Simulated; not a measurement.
# P2Sr2Ag2Sb, PBE: a self-consistent calculation at fixed positions

Program: an electronic-structure code (development build), plane waves with its own PAW datasets. The cell is a crystal's, with a point defect. It was generated, and needn't be a real material.

## Input

Lengths are in Å, energies in eV and positions fractional. Keys for the starting density, mixing and convergence are left out.

```yaml
crystal:
  lattice:
    - [4.782611, 0.02639, -0.061043]
    - [-2.368451, 4.091881, 0.045164]
    - [-0.113946, 0.03156, 8.887459]
  atoms:
    - { symbol: P, position: [0.349823, 0.707633, 0.24345] }
    - { symbol: P, position: [0.644316, 0.267299, 0.74541] }
    - { symbol: Sr, position: [0.978831, 0.969685, 0.007548] }
    - { symbol: Sr, position: [0.012326, 0.040361, 0.511758] }
    - { symbol: Ag, position: [0.303971, 0.656723, 0.750754] }
    - { symbol: Ag, position: [0.608371, 0.317274, 0.266579] }
    - { symbol: Sb, position: [0.637107, 0.338952, 0.986861] }
kpoints:
  mp_grid: { grid: [4, 5, 2], shift: [0.0, 0.5, 0.5] }
magnetization:
  spin_polarized: false
scf:
  occupations: { method: fermi_dirac }
  lower_state_search: "off"
hamiltonian:
  pseudopotentials: { kind: paw }
  xc: pbe
basis:
  ecutwfc: 420
```

## Result

- Free energy: -30264.0494 eV per cell, -4323.4356 eV per atom (its zero depends on the PAW datasets)
- Energy extrapolated to zero smearing: -30263.9809 eV per cell
- Valence electrons: 83
- k-points at the start of the run: 20
- Spin: not polarised

Electrons near each atom are the smooth valence density's integral over a sphere (radii in Å: P 1.39, Sr 1.40, Ag 1.40, Sb 1.40). The spheres may overlap, only waves up to 11 Å⁻¹ are summed, and the values aren't ionic charges.

| Atom | Electrons |
|---|---|
| P 1 | 4.25 |
| P 2 | 4.71 |
| Sr 3 | 8.35 |
| Sr 4 | 7.96 |
| Ag 5 | 18.03 |
| Ag 6 | 18.17 |
| Sb 7 | 13.76 |

Long-wave Fourier components of the smooth valence density, as its integral over the cell times exp(-iG·r), in electrons:

| h k l | d, Å | Re | Im |
|---|---|---|---|
| 0 0 1 | 8.885 | 12.3 | 1.41 |
| 0 0 2 | 4.443 | -12.5 | 3.14 |
| 1 0 0 | 4.152 | -15.2 | 3.88 |
| 1 -1 0 | 4.112 | -7.86 | -12.0 |
| 0 1 0 | 4.105 | -9.39 | -10.9 |
| 1 0 -1 | 3.789 | -23.6 | 2.16 |
| 1 -1 -1 | 3.769 | 18.3 | -4.36 |
| 0 1 1 | 3.737 | -23.9 | -6.69 |
| 1 0 1 | 3.735 | 12.3 | 13.9 |
| 0 1 -1 | 3.716 | 14.2 | -2.69 |
| 1 -1 1 | 3.695 | -23.3 | -14.9 |
| 1 0 -2 | 3.062 | 22.4 | 15.3 |
| 1 -1 -2 | 3.057 | 16.0 | -4.16 |
| 0 1 2 | 3.026 | 20.5 | -9.87 |

This state isn't known to be the ground state.
